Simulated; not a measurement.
# Cs2Br6In, a composed functional: a self-consistent calculation at fixed positions

Program: an electronic-structure code (development build), plane waves with its own PAW datasets. The cell is a known structure type with other elements put in, then strained and with its atoms displaced. It was generated, and needn't be a real material.

## Input

Lengths are in Å, energies in eV and positions fractional. Keys for the starting density, mixing and convergence are left out.

```yaml
crystal:
  lattice:
    - [0.005894, 5.485975, 5.531651]
    - [5.54105, 0.006657, 5.530888]
    - [5.558745, 5.502908, -0.011039]
  atoms:
    - { symbol: Cs, position: [0.242481, 0.262115, 0.235894] }
    - { symbol: Cs, position: [0.767034, 0.754012, 0.737488] }
    - { symbol: Br, position: [0.73866, 0.263613, 0.213813] }
    - { symbol: Br, position: [0.234069, 0.777606, 0.22965] }
    - { symbol: Br, position: [0.193196, 0.745888, 0.800304] }
    - { symbol: Br, position: [0.771868, 0.258995, 0.735729] }
    - { symbol: Br, position: [0.233324, 0.271252, 0.750832] }
    - { symbol: Br, position: [0.770694, 0.758066, 0.231103] }
    - { symbol: In, position: [0.024387, 0.982897, 0.981312] }
kpoints:
  mp_grid: { grid: [3, 3, 3], shift: [0.5, 0.5, 0.5] }
magnetization:
  spin_polarized: false
scf:
  occupations: { method: fermi_dirac, width: 0.0646 }
  lower_state_search: "off"
hamiltonian:
  pseudopotentials: { kind: paw }
  xc: { exchange: r2scan, correlation: pbe }
basis:
  ecutwfc: 500
```

## Result

- Free energy: -33748.9042 eV per cell, -3749.8782 eV per atom (its zero depends on the PAW datasets)
- Energy extrapolated to zero smearing: -33748.8294 eV per cell
- Valence electrons: 73
- k-points at the start of the run: 14
- Spin: not polarised

Electrons near each atom are the smooth valence density's integral over a sphere (radii in Å: Cs 1.40, Br 1.40, In 1.40). The spheres may overlap, only waves up to 11 Å⁻¹ are summed, and the values aren't ionic charges.

| Atom | Electrons |
|---|---|
| Cs 1 | 6.69 |
| Cs 2 | 6.69 |
| Br 3 | 6.02 |
| Br 4 | 6.14 |
| Br 5 | 6.24 |
| Br 6 | 6.05 |
| Br 7 | 6.05 |
| Br 8 | 6.09 |
| In 9 | 11.44 |

Long-wave Fourier components of the smooth valence density, as its integral over the cell times exp(-iG·r), in electrons:

| h k l | d, Å | Re | Im |
|---|---|---|---|
| 0 0 1 | 6.397 | 15.1 | 1.19 |
| 1 1 1 | 6.380 | 12.2 | 0.86 |
| 1 0 0 | 6.371 | 16.3 | -1.37 |
| 0 1 0 | 6.370 | 10.2 | 1.16 |
| 0 1 1 | 5.547 | 9.13 | 2.30 |
| 1 1 0 | 5.537 | 8.74 | 2.17 |
| 1 0 1 | 5.491 | 9.02 | 0.29 |
| 1 0 -1 | 3.923 | 10.3 | -5.93 |
| 1 2 1 | 3.914 | 9.45 | 0.28 |
| 1 1 2 | 3.911 | 9.97 | 1.09 |
| 0 1 -1 | 3.902 | 9.35 | 1.94 |
| 2 1 1 | 3.895 | 9.18 | 2.76 |
| 1 -1 0 | 3.894 | 9.56 | -4.32 |
| 0 1 2 | 3.348 | 5.51 | 3.13 |

This state isn't known to be the ground state.
